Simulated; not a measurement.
# NH3, r2SCAN: a self-consistent calculation at fixed positions

Program: an electronic-structure code (development build), plane waves with its own PAW datasets. The system is an isolated atom, molecule or cluster in a periodic box.

## Input

Lengths are in Å, energies in eV and positions fractional. Keys for the starting density, mixing and convergence are left out.

```yaml
crystal:
  lattice:
    - [12.265857, 0.0, 0.0]
    - [0.0, 12.281609, 0.0]
    - [0.0, 0.0, 11.063701]
  atoms:
    - { symbol: "N", position: [0.501762807, 0.483485927, 0.478157259] }
    - { symbol: H, position: [0.568706133, 0.465372266, 0.521842741] }
    - { symbol: H, position: [0.484461797, 0.569259291, 0.49148467] }
    - { symbol: H, position: [0.431293867, 0.430740709, 0.500515478] }
kpoints:
  mp_grid: { grid: [1, 1, 1], shift: [0.0, 0.0, 0.0] }
magnetization:
  spin_polarized: false
scf:
  occupations: { method: fermi_dirac, width: 0.0173 }
  lower_state_search: "off"
hamiltonian:
  pseudopotentials: { kind: paw }
  xc: r2scan
basis:
  ecutwfc: 500
```

## Result

- Free energy: -433.2697 eV per cell, -108.3174 eV per atom (its zero depends on the PAW datasets)
- Energy extrapolated to zero smearing: -433.2697 eV per cell
- Valence electrons: 8
- k-points at the start of the run: 1
- Spin: not polarised

Electrons near each atom are the smooth valence density's integral over a sphere (radii in Å: N 1.02, H 0.66). The spheres may overlap, only waves up to 11 Å⁻¹ are summed, and the values aren't ionic charges.

| Atom | Electrons |
|---|---|
| N 1 | 5.34 |
| H 2 | 1.04 |
| H 3 | 0.84 |
| H 4 | 0.80 |

Long-wave Fourier components of the smooth valence density, as its integral over the cell times exp(-iG·r), in electrons:

| h k l | d, Å | Re | Im |
|---|---|---|---|
| 0 1 0 | 12.282 | -7.61 | -0.73 |
| 1 0 0 | 12.266 | -7.65 | -0.01 |
| 0 0 1 | 11.064 | -7.62 | -0.70 |
| 1 1 0 | 8.679 | 7.26 | 0.67 |
| 1 -1 0 | 8.679 | 7.30 | -0.69 |
| 0 1 1 | 8.220 | 7.19 | 1.37 |
| 0 1 -1 | 8.220 | 7.30 | 0.02 |
| 1 0 1 | 8.215 | 7.28 | 0.71 |
| 1 0 -1 | 8.215 | 7.30 | -0.67 |
| 1 1 1 | 6.829 | -6.85 | -1.30 |
| 1 1 -1 | 6.829 | -6.98 | 0.03 |
| 1 -1 1 | 6.829 | -6.99 | -0.02 |
| 1 -1 -1 | 6.829 | -6.93 | 1.32 |
| 0 2 0 | 6.141 | 6.53 | 1.33 |

This state isn't known to be the ground state.
